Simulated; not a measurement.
# AlSe6CdP2, r2SCAN: a self-consistent calculation at fixed positions

Program: an electronic-structure code (development build), plane waves with its own PAW datasets. The cell is a known structure type with other elements put in, at an estimated volume. It was generated, and needn't be a real material.

## Input

Lengths are in Å, energies in eV and positions fractional. Keys for the starting density, mixing and convergence are left out.

```yaml
crystal:
  lattice:
    - [6.389024, 0.0, 0.0]
    - [3.194512, -5.552693, 0.0]
    - [2.035974, 0.0, -6.734984]
  atoms:
    - { symbol: Al, position: [0.327, 0.346, 0.0] }
    - { symbol: Se, position: [0.3872, 0.6594, 0.7402] }
    - { symbol: Se, position: [0.9534, 0.6594, 0.2598] }
    - { symbol: Cd, position: [0.668, 0.664, 0.0] }
    - { symbol: Se, position: [0.7231, 0.0476, 0.7484] }
    - { symbol: Se, position: [0.2293, 0.0476, 0.2516] }
    - { symbol: P, position: [0.0511, 0.0, 0.8354] }
    - { symbol: P, position: [0.9489, 0.0, 0.1646] }
    - { symbol: Se, position: [0.5641, 0.3214, 0.2547] }
    - { symbol: Se, position: [0.1145, 0.3214, 0.7453] }
kpoints:
  mp_grid: { grid: [4, 3, 3], shift: [0.0, 0.0, 0.5] }
magnetization:
  spin_polarized: false
scf:
  occupations: { method: cold, width: 0.121 }
  lower_state_search: "off"
hamiltonian:
  pseudopotentials: { kind: paw }
  xc: r2scan
basis:
  ecutwfc: 500
```

## Result

- Free energy: -43199.0846 eV per cell, -4319.9085 eV per atom (its zero depends on the PAW datasets)
- Energy extrapolated to zero smearing: -43199.0808 eV per cell
- Valence electrons: 129
- k-points at the start of the run: 19
- Spin: not polarised

Electrons near each atom are the smooth valence density's integral over a sphere (radii in Å: Al 1.40, Se 1.40, Cd 1.40, P 1.39). The spheres may overlap, only waves up to 11 Å⁻¹ are summed, and the values aren't ionic charges.

| Atom | Electrons |
|---|---|
| Al 1 | 2.06 |
| Se 2 | 15.14 |
| Se 3 | 15.14 |
| Cd 4 | 18.56 |
| Se 5 | 15.12 |
| Se 6 | 15.11 |
| P 7 | 5.06 |
| P 8 | 5.06 |
| Se 9 | 15.10 |
| Se 10 | 15.09 |

Long-wave Fourier components of the smooth valence density, as its integral over the cell times exp(-iG·r), in electrons:

| h k l | d, Å | Re | Im |
|---|---|---|---|
| 0 0 1 | 6.735 | 21.3 | 0.00 |
| 0 1 0 | 5.553 | -3.33 | 3.58 |
| 1 0 0 | 5.357 | -2.83 | 4.72 |
| 1 1 0 | 5.357 | -2.83 | -4.71 |
| 1 0 1 | 4.831 | -4.05 | 9.13 |
| 1 1 1 | 4.831 | -4.05 | -9.14 |
| 0 1 1 | 4.284 | -5.08 | 12.2 |
| 0 1 -1 | 4.284 | -5.08 | 12.2 |
| 1 0 -1 | 3.755 | -7.07 | 16.9 |
| 1 1 -1 | 3.755 | -7.07 | -16.9 |
| 0 0 2 | 3.368 | -56.4 | 0.00 |
| 1 0 2 | 3.246 | -9.32 | 20.3 |
| 1 1 2 | 3.246 | -9.32 | -20.3 |
| 1 2 0 | 3.167 | 16.5 | 0.55 |

This state isn't known to be the ground state.
